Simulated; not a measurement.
# NbCrF6, r2SCAN +U: a self-consistent calculation at fixed positions

Program: an electronic-structure code (development build), plane waves with its own PAW datasets. The cell matches entry 4030623 of the Crystallography Open Database, at 1.003 times its volume per atom.

## Input

Lengths are in Å, energies in eV and positions fractional. Keys for the starting density, mixing and convergence are left out.

```yaml
crystal:
  lattice:
    - [-2.7730896, 2.7730896, 4.23106141]
    - [2.7730896, -2.7730896, 4.23106141]
    - [2.7730896, 2.7730896, -4.23106141]
  atoms:
    - { symbol: Nb, position: [0.0, 0.0, 0.0] }
    - { symbol: Cr, position: [0.5, 0.5, 0.0] }
    - { symbol: F, position: [0.244, 0.244, 0.488] }
    - { symbol: F, position: [0.244, 0.756, 0.0] }
    - { symbol: F, position: [0.756, 0.756, 0.512] }
    - { symbol: F, position: [0.756, 0.244, 0.0] }
    - { symbol: F, position: [0.216, 0.216, 0.0] }
    - { symbol: F, position: [0.784, 0.784, 0.0] }
kpoints:
  mp_grid: { grid: [4, 4, 5], shift: [0.0, 0.0, 0.0] }
magnetization:
  spin_polarized: true
scf:
  occupations: { method: cold, width: 0.1272 }
hamiltonian:
  pseudopotentials: { kind: paw }
  xc: r2scan
  hubbard:
    projectors: all-electron-ortho-atomic
    sites: [{ species: Nb, l: d, u_eff: 3.12 }]
basis:
  ecutwfc: 500
```

## Result

- Free energy: -12808.5471 eV per cell, -1601.0684 eV per atom (its zero depends on the PAW datasets)
- Energy extrapolated to zero smearing: -12808.5471 eV per cell
- Valence electrons: 69
- k-points at the start of the run: 27
- Spin: collinear
- Total spin moment of the cell: about 3.0 μB

Electrons near each atom are the smooth valence density's integral over a sphere (radii in Å: Nb 1.40, Cr 1.40, F 0.96). The spheres may overlap, only waves up to 11 Å⁻¹ are summed, and the values aren't ionic charges. The spin moments are the program's own, from other spheres that don't overlap.

| Atom | Electrons | Spin moment, μB |
|---|---|---|
| Nb 1 | 12.68 | -0.41 |
| Cr 2 | 13.21 | 3.15 |
| F 3 | 6.84 | -0.02 |
| F 4 | 6.84 | -0.02 |
| F 5 | 6.84 | -0.02 |
| F 6 | 6.84 | -0.02 |
| F 7 | 6.84 | 0.03 |
| F 8 | 6.84 | 0.03 |

Eigenvalues of the Hubbard occupation matrices (spin up; spin down):

- Nb 1 4d: 0.14 0.18 0.18 0.24 0.27; 0.19 0.19 0.24 0.27 0.95

Long-wave Fourier components of the smooth valence density, as its integral over the cell times exp(-iG·r), in electrons:

| h k l | d, Å | Re | Im |
|---|---|---|---|
| 0 1 0 | 4.639 | 1.55 | 0.00 |
| 0 1 -1 | 4.639 | 1.55 | 0.00 |
| 1 0 0 | 4.639 | 1.55 | 0.00 |
| 1 0 -1 | 4.639 | 1.55 | 0.00 |
| 1 1 -1 | 4.231 | 33.4 | 0.00 |
| 0 0 1 | 3.922 | 31.2 | 0.00 |
| 1 -1 0 | 3.922 | 31.2 | 0.00 |
| 0 2 -1 | 2.876 | 5.66 | 0.00 |
| 1 1 0 | 2.876 | 5.66 | 0.00 |
| 1 1 -2 | 2.876 | 5.66 | 0.00 |
| 2 0 -1 | 2.876 | 5.66 | 0.00 |
| 1 -1 1 | 2.773 | 4.50 | 0.00 |
| 1 -1 -1 | 2.773 | 4.50 | 0.00 |
| 1 2 -2 | 2.514 | -7.92 | 0.00 |

This state isn't known to be the ground state.
